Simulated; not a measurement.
# InRu, r2SCAN: a self-consistent calculation at fixed positions

Program: an electronic-structure code (development build), plane waves with its own PAW datasets. The cell is a known structure type with other elements put in, at an estimated volume. It was generated, and needn't be a real material.

## Input

Lengths are in Å, energies in eV and positions fractional. Keys for the starting density, mixing and convergence are left out.

```yaml
crystal:
  lattice:
    - [3.278627, 0.0, 0.0]
    - [-1.639314, 2.839381, 0.0]
    - [-1.639314, 0.94646, 4.028829]
  atoms:
    - { symbol: In, position: [0.5, 0.5, 0.5] }
    - { symbol: Ru, position: [0.0, 0.0, 0.0] }
kpoints:
  mp_grid: { grid: [6, 6, 5], shift: [0.5, 0.5, 0.0] }
magnetization:
  spin_polarized: false
scf:
  occupations: { method: fermi_dirac }
  lower_state_search: "off"
hamiltonian:
  pseudopotentials: { kind: paw }
  xc: r2scan
basis:
  ecutwfc: 500
```

## Result

- Free energy: -11501.9168 eV per cell, -5750.9584 eV per atom (its zero depends on the PAW datasets)
- Energy extrapolated to zero smearing: -11501.8950 eV per cell
- Valence electrons: 29
- k-points at the start of the run: 54
- Spin: not polarised

Electrons near each atom are the smooth valence density's integral over a sphere (radii in Å: In 1.40, Ru 1.40). The spheres may overlap, only waves up to 11 Å⁻¹ are summed, and the values aren't ionic charges.

| Atom | Electrons |
|---|---|
| In 1 | 11.63 |
| Ru 2 | 14.99 |

Long-wave Fourier components of the smooth valence density, as its integral over the cell times exp(-iG·r), in electrons:

| h k l | d, Å | Re | Im |
|---|---|---|---|
| 0 0 1 | 4.029 | 2.66 | 0.00 |
| 0 1 0 | 2.764 | 1.92 | 0.00 |
| 1 0 0 | 2.764 | 1.92 | 0.00 |
| 1 -1 -1 | 2.764 | 1.93 | 0.00 |
| 1 -1 0 | 2.570 | 14.7 | 0.00 |
| 1 0 -1 | 2.570 | 14.7 | 0.00 |
| 0 1 1 | 2.570 | 14.7 | 0.00 |
| 0 1 -1 | 2.069 | 11.1 | 0.00 |
| 1 0 1 | 2.069 | 11.1 | 0.00 |
| 1 -1 -2 | 2.069 | 11.1 | 0.00 |
| 0 0 2 | 2.014 | 10.4 | 0.00 |
| 1 -1 1 | 1.841 | 0.74 | 0.00 |
| 1 0 -2 | 1.841 | 0.73 | 0.00 |
| 0 1 2 | 1.841 | 0.73 | 0.00 |

This state isn't known to be the ground state.
